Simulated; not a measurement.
# Ti5Se8Tl, r2SCAN: a self-consistent calculation at fixed positions

Program: an electronic-structure code (development build), plane waves with its own PAW datasets. The cell matches entry 1536709 of the Crystallography Open Database, at 0.991 times its volume per atom.

## Input

Lengths are in Å, energies in eV and positions fractional. Keys for the starting density, mixing and convergence are left out.

```yaml
crystal:
  lattice:
    - [0.0, 3.572147, 0.0]
    - [9.357023, -1.786073, 0.0]
    - [2.216119, 0.0, -8.803248]
  atoms:
    - { symbol: Ti, position: [0.154, 0.308, 0.5061] }
    - { symbol: Ti, position: [0.846, 0.692, 0.4939] }
    - { symbol: Ti, position: [0.7919, 0.5838, 0.849] }
    - { symbol: Ti, position: [0.2081, 0.4162, 0.151] }
    - { symbol: Se, position: [0.6606, 0.3212, 0.9993] }
    - { symbol: Se, position: [0.3394, 0.6788, 0.0007] }
    - { symbol: Se, position: [0.9268, 0.8536, 0.6767] }
    - { symbol: Se, position: [0.0732, 0.1464, 0.3233] }
    - { symbol: Ti, position: [0.5, 0.0, 0.5] }
    - { symbol: Se, position: [0.2584, 0.5168, 0.6618] }
    - { symbol: Se, position: [0.7416, 0.4832, 0.3382] }
    - { symbol: Se, position: [0.586, 0.172, 0.6838] }
    - { symbol: Se, position: [0.414, 0.828, 0.3162] }
    - { symbol: Tl, position: [0.0, 0.0, 0.0] }
kpoints:
  mp_grid: { grid: [5, 2, 2], shift: [0.5, 0.0, 0.0] }
magnetization:
  spin_polarized: false
scf:
  occupations: { method: fermi_dirac, width: 0.0663 }
  lower_state_search: "off"
hamiltonian:
  pseudopotentials: { kind: paw }
  xc: r2scan
basis:
  ecutwfc: 500
```

## Result

- Free energy: -67823.3813 eV per cell, -4844.5272 eV per atom (its zero depends on the PAW datasets)
- Energy extrapolated to zero smearing: -67823.3172 eV per cell
- Valence electrons: 201
- k-points at the start of the run: 12
- Spin: not polarised

Electrons near each atom are the smooth valence density's integral over a sphere (radii in Å: Ti 1.40, Se 1.40, Tl 1.40). The spheres may overlap, only waves up to 11 Å⁻¹ are summed, and the values aren't ionic charges.

| Atom | Electrons |
|---|---|
| Ti 1 | 10.95 |
| Ti 2 | 10.95 |
| Ti 3 | 10.95 |
| Ti 4 | 10.95 |
| Se 5 | 15.18 |
| Se 6 | 15.18 |
| Se 7 | 15.25 |
| Se 8 | 15.25 |
| Ti 9 | 10.97 |
| Se 10 | 15.25 |
| Se 11 | 15.25 |
| Se 12 | 15.16 |
| Se 13 | 15.16 |
| Tl 14 | 11.10 |

Long-wave Fourier components of the smooth valence density, as its integral over the cell times exp(-iG·r), in electrons:

| h k l | d, Å | Re | Im |
|---|---|---|---|
| 0 1 0 | 9.074 | -14.9 | 0.00 |
| 0 0 1 | 8.803 | -19.9 | 0.00 |
| 0 1 1 | 7.267 | -21.3 | 0.00 |
| 0 1 -1 | 5.665 | -5.89 | 0.00 |
| 0 2 0 | 4.537 | 1.43 | 0.00 |
| 0 2 1 | 4.506 | 12.7 | 0.00 |
| 0 1 2 | 4.405 | -8.52 | 0.00 |
| 0 0 2 | 4.402 | 11.8 | 0.00 |
| 0 2 -1 | 3.683 | -15.3 | 0.00 |
| 0 2 2 | 3.633 | 2.15 | 0.00 |
| 0 1 -2 | 3.628 | 5.76 | 0.00 |
| 1 0 0 | 3.505 | 0.15 | 0.00 |
| 1 -1 0 | 3.505 | 0.16 | 0.00 |
| 1 0 1 | 3.310 | -16.2 | 0.00 |

This state isn't known to be the ground state.
